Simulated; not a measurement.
# Ag2Be4, r2SCAN: a self-consistent calculation at fixed positions

Program: an electronic-structure code (development build), plane waves with its own PAW datasets. The cell is strained, with displaced atoms. It was generated, and needn't be a real material.

## Input

Lengths are in Å, energies in eV and positions fractional. Keys for the starting density, mixing and convergence are left out.

```yaml
crystal:
  lattice:
    - [0.043168, 3.091027, 3.112526]
    - [3.097782, 0.040606, 3.115088]
    - [3.219874, 3.215681, -0.081486]
  atoms:
    - { symbol: Ag, position: [0.006912, 0.082707, 0.019492] }
    - { symbol: Ag, position: [0.183367, 0.160246, 0.342164] }
    - { symbol: Be, position: [0.611831, 0.671663, 0.649816] }
    - { symbol: Be, position: [0.126086, 0.611292, 0.651635] }
    - { symbol: Be, position: [0.571695, 0.655581, 0.20231] }
    - { symbol: Be, position: [0.636675, 0.105456, 0.57571] }
kpoints:
  mp_grid: { grid: [5, 5, 5], shift: [0.5, 0.0, 0.5] }
magnetization:
  spin_polarized: false
scf:
  occupations: { method: gaussian, width: 0.017 }
  lower_state_search: "off"
hamiltonian:
  pseudopotentials: { kind: paw }
  xc: r2scan
basis:
  ecutwfc: 500
```

## Result

- Free energy: -15577.1555 eV per cell, -2596.1926 eV per atom (its zero depends on the PAW datasets)
- Energy extrapolated to zero smearing: -15577.1554 eV per cell
- Valence electrons: 46
- k-points at the start of the run: 63
- Spin: not polarised

Electrons near each atom are the smooth valence density's integral over a sphere (radii in Å: Ag 1.40, Be 1.31). The spheres may overlap, only waves up to 11 Å⁻¹ are summed, and the values aren't ionic charges.

| Atom | Electrons |
|---|---|
| Ag 1 | 18.77 |
| Ag 2 | 18.87 |
| Be 3 | 2.33 |
| Be 4 | 2.53 |
| Be 5 | 2.40 |
| Be 6 | 2.65 |

Long-wave Fourier components of the smooth valence density, as its integral over the cell times exp(-iG·r), in electrons:

| h k l | d, Å | Re | Im |
|---|---|---|---|
| 0 0 1 | 3.754 | 4.66 | -12.8 |
| 1 1 1 | 3.627 | 4.33 | 2.54 |
| 0 1 0 | 3.564 | 18.9 | -17.3 |
| 1 0 0 | 3.560 | 18.3 | -12.4 |
| 1 1 0 | 3.153 | 3.66 | -17.8 |
| 0 1 1 | 3.133 | -2.82 | -7.79 |
| 1 0 1 | 3.129 | 0.34 | -0.08 |
| 1 1 2 | 2.274 | 16.5 | -8.39 |
| 0 1 -1 | 2.250 | 12.9 | 4.95 |
| 1 0 -1 | 2.250 | 15.0 | 8.63 |
| 1 2 1 | 2.196 | 8.73 | -1.06 |
| 2 1 1 | 2.193 | 13.4 | 0.75 |
| 1 -1 0 | 2.159 | 17.2 | 3.05 |
| 0 1 2 | 1.936 | 10.2 | 1.03 |

This state isn't known to be the ground state.
